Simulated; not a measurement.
# Co2MoB4, PBE: a self-consistent calculation at fixed positions

Program: an electronic-structure code (development build), plane waves with its own PAW datasets. The cell is strained, with displaced atoms. It was generated, and needn't be a real material.

## Input

Lengths are in Å, energies in eV and positions fractional. Keys for the starting density, mixing and convergence are left out.

```yaml
crystal:
  lattice:
    - [0.007438, 0.000654, 2.924193]
    - [2.966179, -0.009605, 0.007588]
    - [1.459765, 6.044023, -1.456941]
  atoms:
    - { symbol: Co, position: [0.119095, 0.817086, 0.384934] }
    - { symbol: Co, position: [0.810713, 0.23521, 0.640048] }
    - { symbol: Mo, position: [0.519257, 0.985143, 0.022096] }
    - { symbol: B, position: [0.388385, 0.59885, 0.746729] }
    - { symbol: B, position: [0.609098, 0.36565, 0.23068] }
    - { symbol: B, position: [0.941809, 0.605474, 0.877692] }
    - { symbol: B, position: [0.064223, 0.412773, 0.120312] }
kpoints:
  mp_grid: { grid: [6, 6, 3], shift: [0.5, 0.0, 0.5] }
magnetization:
  spin_polarized: false
scf:
  occupations: { method: fermi_dirac }
  lower_state_search: "off"
hamiltonian:
  pseudopotentials: { kind: paw }
  xc: pbe
basis:
  ecutwfc: 420
```

## Result

- Free energy: -15829.6053 eV per cell, -2261.3722 eV per atom (its zero depends on the PAW datasets)
- Energy extrapolated to zero smearing: -15829.5484 eV per cell
- Valence electrons: 60
- k-points at the start of the run: 54
- Spin: not polarised

Electrons near each atom are the smooth valence density's integral over a sphere (radii in Å: Co 1.39, Mo 1.40, B 1.15). The spheres may overlap, only waves up to 11 Å⁻¹ are summed, and the values aren't ionic charges.

| Atom | Electrons |
|---|---|
| Co 1 | 17.33 |
| Co 2 | 17.53 |
| Mo 3 | 14.26 |
| B 4 | 3.68 |
| B 5 | 4.10 |
| B 6 | 4.27 |
| B 7 | 4.48 |

Long-wave Fourier components of the smooth valence density, as its integral over the cell times exp(-iG·r), in electrons:

| h k l | d, Å | Re | Im |
|---|---|---|---|
| 0 0 1 | 6.049 | -6.08 | 0.08 |
| 0 0 2 | 3.025 | 4.00 | -2.49 |
| 0 1 0 | 2.885 | 9.32 | -0.47 |
| 0 1 1 | 2.877 | 15.3 | -3.64 |
| 1 0 0 | 2.843 | 6.80 | 3.91 |
| 1 0 -1 | 2.842 | -1.96 | 1.34 |
| 0 1 -1 | 2.397 | -12.7 | 3.09 |
| 0 1 2 | 2.382 | -14.6 | 6.18 |
| 1 0 1 | 2.368 | -25.0 | -1.45 |
| 1 0 -2 | 2.367 | -20.7 | -7.99 |
| 1 1 0 | 2.088 | 13.8 | 1.45 |
| 1 -1 -1 | 2.077 | 12.8 | 8.91 |
| 0 0 3 | 2.016 | 16.9 | -5.22 |
| 1 1 -1 | 1.976 | -21.7 | -2.68 |

This state isn't known to be the ground state.
